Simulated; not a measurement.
# NCe, revPBE0: a self-consistent calculation at fixed positions

Program: an electronic-structure code (development build), plane waves with its own PAW datasets. The cell is a known structure type with other elements put in, at an estimated volume. It was generated, and needn't be a real material.

## Input

Lengths are in Å, energies in eV and positions fractional. Keys for the starting density, mixing and convergence are left out.

```yaml
crystal:
  lattice:
    - [0.0, 2.585747, 2.585747]
    - [2.585747, 0.0, 2.585747]
    - [2.585747, 2.585747, 0.0]
  atoms:
    - { symbol: "N", position: [0.5, 0.5, 0.5] }
    - { symbol: Ce, position: [0.0, 0.0, 0.0] }
kpoints:
  mp_grid: { grid: [4, 4, 4], shift: [0, 0, 0] }
magnetization:
  spin_polarized: false
scf:
  occupations: { method: cold, width: 0.0277 }
hamiltonian:
  pseudopotentials: { kind: paw }
  xc: revpbe0
basis:
  ecutwfc: 420
```

## Result

The hybrid ran on the mesh above. Its free energy and density were then corrected to a 6×6×6 mesh, by adding the change that a revPBE run showed between the two meshes.

- Free energy: -6970.0147 eV per cell, -3485.0074 eV per atom (its zero depends on the PAW datasets)
- Valence electrons: 17
- k-points at the start of the run: 8
- Spin: not polarised

Electrons near each atom are the smooth valence density's integral over a sphere (radii in Å: N 1.02, Ce 1.40). The spheres may overlap, only waves up to 11 Å⁻¹ are summed, and the values aren't ionic charges.

| Atom | Electrons |
|---|---|
| N 1 | 4.75 |
| Ce 2 | 9.23 |

Long-wave Fourier components of the smooth valence density, as its integral over the cell times exp(-iG·r), in electrons:

| h k l | d, Å | Re | Im |
|---|---|---|---|
| 0 1 0 | 2.986 | 0.94 | 0.00 |
| 1 0 0 | 2.986 | 0.94 | 0.00 |
| 1 1 1 | 2.986 | 0.94 | 0.00 |
| 0 0 1 | 2.986 | 0.94 | 0.00 |
| 0 1 1 | 2.586 | 6.26 | 0.00 |
| 1 0 1 | 2.586 | 6.26 | 0.00 |
| 1 1 0 | 2.586 | 6.26 | 0.00 |
| 1 1 2 | 1.828 | 2.43 | 0.00 |
| 1 2 1 | 1.828 | 2.43 | 0.00 |
| 1 -1 0 | 1.828 | 2.43 | 0.00 |
| 2 1 1 | 1.828 | 2.43 | 0.00 |
| 0 1 -1 | 1.828 | 2.43 | 0.00 |
| 1 0 -1 | 1.828 | 2.43 | 0.00 |
| 0 1 2 | 1.559 | -1.15 | 0.00 |

This state isn't known to be the ground state.
